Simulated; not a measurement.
# SbH4, a composed functional: a self-consistent calculation at fixed positions

Program: an electronic-structure code (development build), plane waves with its own PAW datasets. The system is an isolated atom, molecule or cluster in a periodic box.

## Input

Lengths are in Å, energies in eV and positions fractional. Keys for the starting density, mixing and convergence are left out.

```yaml
crystal:
  lattice:
    - [11.379686, 0.0, 0.0]
    - [0.0, 11.132278, 0.0]
    - [0.0, 0.0, 11.354868]
  atoms:
    - { symbol: Sb, position: [0.498071442, 0.473970028, 0.536091284], spin: 1.0 }
    - { symbol: H, position: [0.529940527, 0.459162571, 0.390886045] }
    - { symbol: H, position: [0.614231682, 0.431121464, 0.609113955] }
    - { symbol: H, position: [0.385768318, 0.383148669, 0.569586825] }
    - { symbol: H, position: [0.464642, 0.616851331, 0.559673926] }
kpoints:
  mp_grid: { grid: [1, 1, 1], shift: [0.0, 0.0, 0.0] }
magnetization:
  spin_polarized: true
scf:
  occupations: { method: fermi_dirac, width: 0.0142 }
hamiltonian:
  pseudopotentials: { kind: paw }
  xc: { exchange: r2scan, correlation: pbesol }
basis:
  ecutwfc: 500
```

## Result

- Free energy: -6568.3921 eV per cell, -1313.6784 eV per atom (its zero depends on the PAW datasets)
- Energy extrapolated to zero smearing: -6568.3921 eV per cell
- Valence electrons: 19
- k-points at the start of the run: 1
- Spin: collinear
- Total spin moment of the cell: about 1.0 μB

Electrons near each atom are the smooth valence density's integral over a sphere (radii in Å: Sb 1.40, H 0.66). The spheres may overlap, only waves up to 11 Å⁻¹ are summed, and the values aren't ionic charges. The spin moments are the program's own, from other spheres that don't overlap.

| Atom | Electrons | Spin moment, μB |
|---|---|---|
| Sb 1 | 13.52 | 0.03 |
| H 2 | 0.66 | 0.01 |
| H 3 | 0.70 | 0.04 |
| H 4 | 0.68 | 0.09 |
| H 5 | 0.69 | 0.09 |

Long-wave Fourier components of the smooth valence density, as its integral over the cell times exp(-iG·r), in electrons:

| h k l | d, Å | Re | Im |
|---|---|---|---|
| 1 0 0 | 11.380 | -17.6 | -0.24 |
| 0 0 1 | 11.355 | -17.2 | 4.02 |
| 0 1 0 | 11.132 | -17.1 | -2.97 |
| 1 0 1 | 8.038 | 16.1 | -3.22 |
| 1 0 -1 | 8.038 | 15.9 | 3.91 |
| 1 1 0 | 7.958 | 16.0 | 2.55 |
| 1 -1 0 | 7.958 | 16.0 | -2.51 |
| 0 1 1 | 7.949 | 16.2 | -0.90 |
| 0 1 -1 | 7.949 | 15.0 | 6.14 |
| 1 1 1 | 6.517 | -15.1 | 0.76 |
| 1 1 -1 | 6.517 | -14.1 | -5.57 |
| 1 -1 1 | 6.517 | -14.3 | 5.29 |
| 1 -1 -1 | 6.517 | -15.1 | -1.04 |
| 2 0 0 | 5.690 | 14.3 | 0.44 |

This state isn't known to be the ground state.
